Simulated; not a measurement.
# Ni3B6Yb2, RPBE: a self-consistent calculation at fixed positions

Program: an electronic-structure code (development build), plane waves with its own PAW datasets. The cell is disordered. It was generated, and needn't be a real material.

## Input

Lengths are in Å, energies in eV and positions fractional. Keys for the starting density, mixing and convergence are left out.

```yaml
crystal:
  lattice:
    - [4.750917, 0.884606, 0.172349]
    - [-0.375637, 5.292727, -0.363468]
    - [-0.60208, 0.22789, 4.703122]
  atoms:
    - { symbol: Ni, position: [0.06997, 0.731742, 0.39888] }
    - { symbol: Ni, position: [0.842211, 0.309606, 0.388197] }
    - { symbol: B, position: [0.215172, 0.262056, 0.625583] }
    - { symbol: B, position: [0.620183, 0.241136, 0.97792] }
    - { symbol: B, position: [0.422317, 0.528368, 0.842402] }
    - { symbol: B, position: [0.191966, 0.073067, 0.085956] }
    - { symbol: B, position: [0.911411, 0.113312, 0.775996] }
    - { symbol: B, position: [0.851411, 0.972171, 0.107728] }
    - { symbol: Yb, position: [0.919301, 0.561548, 0.884799] }
    - { symbol: Yb, position: [0.553616, 0.925334, 0.485382] }
    - { symbol: Ni, position: [0.347507, 0.386127, 0.259403] }
kpoints:
  mp_grid: { grid: [4, 4, 4], shift: [0.5, 0.5, 0.0] }
magnetization:
  spin_polarized: false
scf:
  occupations: { method: gaussian, width: 0.0191 }
  lower_state_search: "off"
hamiltonian:
  pseudopotentials: { kind: paw }
  xc: rpbe
basis:
  ecutwfc: 420
```

## Result

- Free energy: -46086.1979 eV per cell, -4189.6544 eV per atom (its zero depends on the PAW datasets)
- Energy extrapolated to zero smearing: -46086.1967 eV per cell
- Valence electrons: 120
- k-points at the start of the run: 32
- Spin: not polarised

Electrons near each atom are the smooth valence density's integral over a sphere (radii in Å: Ni 1.38, B 1.15, Yb 1.40). The spheres may overlap, only waves up to 11 Å⁻¹ are summed, and the values aren't ionic charges.

| Atom | Electrons |
|---|---|
| Ni 1 | 17.92 |
| Ni 2 | 18.16 |
| B 3 | 2.89 |
| B 4 | 3.13 |
| B 5 | 2.75 |
| B 6 | 2.74 |
| B 7 | 3.17 |
| B 8 | 3.22 |
| Yb 9 | 22.59 |
| Yb 10 | 22.42 |
| Ni 11 | 18.30 |

Long-wave Fourier components of the smooth valence density, as its integral over the cell times exp(-iG·r), in electrons:

| h k l | d, Å | Re | Im |
|---|---|---|---|
| 0 1 0 | 5.286 | -17.1 | 1.23 |
| 1 0 0 | 4.791 | 13.5 | 9.29 |
| 0 0 1 | 4.732 | -25.1 | -20.8 |
| 1 1 0 | 3.761 | -21.3 | 13.4 |
| 0 1 -1 | 3.529 | -8.99 | -5.37 |
| 0 1 1 | 3.522 | -31.7 | -3.71 |
| 1 0 -1 | 3.509 | 23.7 | -7.86 |
| 1 -1 0 | 3.371 | -26.4 | -4.92 |
| 1 0 1 | 3.240 | -0.68 | 5.01 |
| 1 1 -1 | 3.041 | -17.4 | 13.4 |
| 1 1 1 | 2.856 | 12.4 | -14.7 |
| 1 -1 -1 | 2.819 | 13.0 | -9.18 |
| 1 -1 1 | 2.677 | 23.4 | -18.6 |
| 0 2 0 | 2.643 | 0.48 | 18.2 |

This state isn't known to be the ground state.
